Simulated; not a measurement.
# Mn4C4O12, PBE +U: a self-consistent calculation at fixed positions

Program: an electronic-structure code (development build), plane waves with its own PAW datasets. The cell matches entry 2101387 of the Crystallography Open Database, at 1.022 times its volume per atom.

## Input

Lengths are in Å, energies in eV and positions fractional. Keys for the starting density, mixing and convergence are left out.

```yaml
crystal:
  lattice:
    - [2.40420873, 1.38807417, 5.25268986]
    - [-4.80841747, 2.77614834, 10.50537971]
    - [0.0, -2.77613826, 5.25268986]
  atoms:
    - { symbol: Mn, position: [0.0, 0.0, 0.0] }
    - { symbol: Mn, position: [0.0, 0.5, 0.0] }
    - { symbol: Mn, position: [0.5, 0.25, 0.5] }
    - { symbol: Mn, position: [0.5, 0.75, 0.5] }
    - { symbol: C, position: [0.25, 0.125, 0.25] }
    - { symbol: C, position: [0.25, 0.625, 0.25] }
    - { symbol: C, position: [0.75, 0.375, 0.75] }
    - { symbol: C, position: [0.75, 0.875, 0.75] }
    - { symbol: O, position: [0.5195, 0.49025, 0.25] }
    - { symbol: O, position: [0.5195, 0.99025, 0.25] }
    - { symbol: O, position: [0.25, 0.25975, 0.9805] }
    - { symbol: O, position: [0.25, 0.75975, 0.9805] }
    - { symbol: O, position: [0.9805, 0.125, 0.5195] }
    - { symbol: O, position: [0.9805, 0.625, 0.5195] }
    - { symbol: O, position: [0.4805, 0.00975, 0.75] }
    - { symbol: O, position: [0.4805, 0.50975, 0.75] }
    - { symbol: O, position: [0.75, 0.24025, 0.0195] }
    - { symbol: O, position: [0.75, 0.74025, 0.0195] }
    - { symbol: O, position: [0.0195, 0.375, 0.4805] }
    - { symbol: O, position: [0.0195, 0.875, 0.4805] }
kpoints:
  mp_grid: { grid: [5, 3, 5], shift: [0.0, 0.0, 0.0] }
magnetization:
  spin_polarized: true
scf:
  occupations: { method: methfessel_paxton, width: 0.0497 }
hamiltonian:
  pseudopotentials: { kind: paw }
  xc: pbe
  hubbard:
    projectors: all-electron-ortho-atomic
    sites:
      - { species: Mn, l: d, u_eff: 1.97 }
      - { species: O, l: p, u_eff: 2.95 }
basis:
  ecutwfc: 420
```

## Result

- Free energy: -23391.3965 eV per cell, -1169.5698 eV per atom (its zero depends on the PAW datasets)
- Energy extrapolated to zero smearing: -23391.3965 eV per cell
- Valence electrons: 148
- k-points at the start of the run: 38 (the crystal's symmetry wasn't imposed)
- Spin: collinear
- Total spin moment of the cell: about 0.0 μB

Electrons near each atom are the smooth valence density's integral over a sphere (radii in Å: Mn 1.40, C 1.06, O 0.95). The spheres may overlap, only waves up to 11 Å⁻¹ are summed, and the values aren't ionic charges. The spin moments are the program's own, from other spheres that don't overlap.

| Atom | Electrons | Spin moment, μB |
|---|---|---|
| Mn 1 | 13.94 | 4.29 |
| Mn 2 | 13.94 | 4.29 |
| Mn 3 | 13.94 | -4.29 |
| Mn 4 | 13.94 | -4.29 |
| C 5 | 5.81 | 0.00 |
| C 6 | 5.81 | 0.00 |
| C 7 | 5.81 | 0.00 |
| C 8 | 5.81 | 0.00 |
| O 9 | 5.99 | 0.00 |
| O 10 | 5.99 | 0.00 |
| O 11 | 5.99 | 0.00 |
| O 12 | 5.99 | 0.00 |
| O 13 | 5.99 | 0.00 |
| O 14 | 5.99 | 0.00 |
| O 15 | 5.99 | 0.00 |
| O 16 | 5.99 | 0.00 |
| O 17 | 5.99 | 0.00 |
| O 18 | 5.99 | 0.00 |
| O 19 | 5.99 | 0.00 |
| O 20 | 5.99 | 0.00 |

Long-wave Fourier components of the smooth valence density, as its integral over the cell times exp(-iG·r), in electrons:

| h k l | d, Å | Re | Im |
|---|---|---|---|
| 1 2 0 | 3.682 | 20.9 | 0.00 |
| 1 0 1 | 3.682 | 20.9 | 0.00 |
| 0 2 1 | 3.682 | 20.9 | 0.00 |
| 2 2 1 | 2.862 | 60.5 | 0.00 |
| 1 4 1 | 2.862 | 60.5 | 0.00 |
| 1 2 2 | 2.862 | 60.5 | 0.00 |
| 2 4 2 | 2.626 | -18.0 | 0.00 |
| 0 2 -1 | 2.404 | 23.0 | 0.00 |
| 1 0 -1 | 2.404 | 23.0 | 0.00 |
| 1 -2 0 | 2.404 | 23.0 | 0.00 |
| 1 4 0 | 2.186 | -30.5 | 0.00 |
| 2 2 0 | 2.186 | 30.5 | 0.00 |
| 2 0 1 | 2.186 | -30.5 | 0.00 |
| 0 4 1 | 2.186 | 30.5 | 0.00 |

This state isn't known to be the ground state.
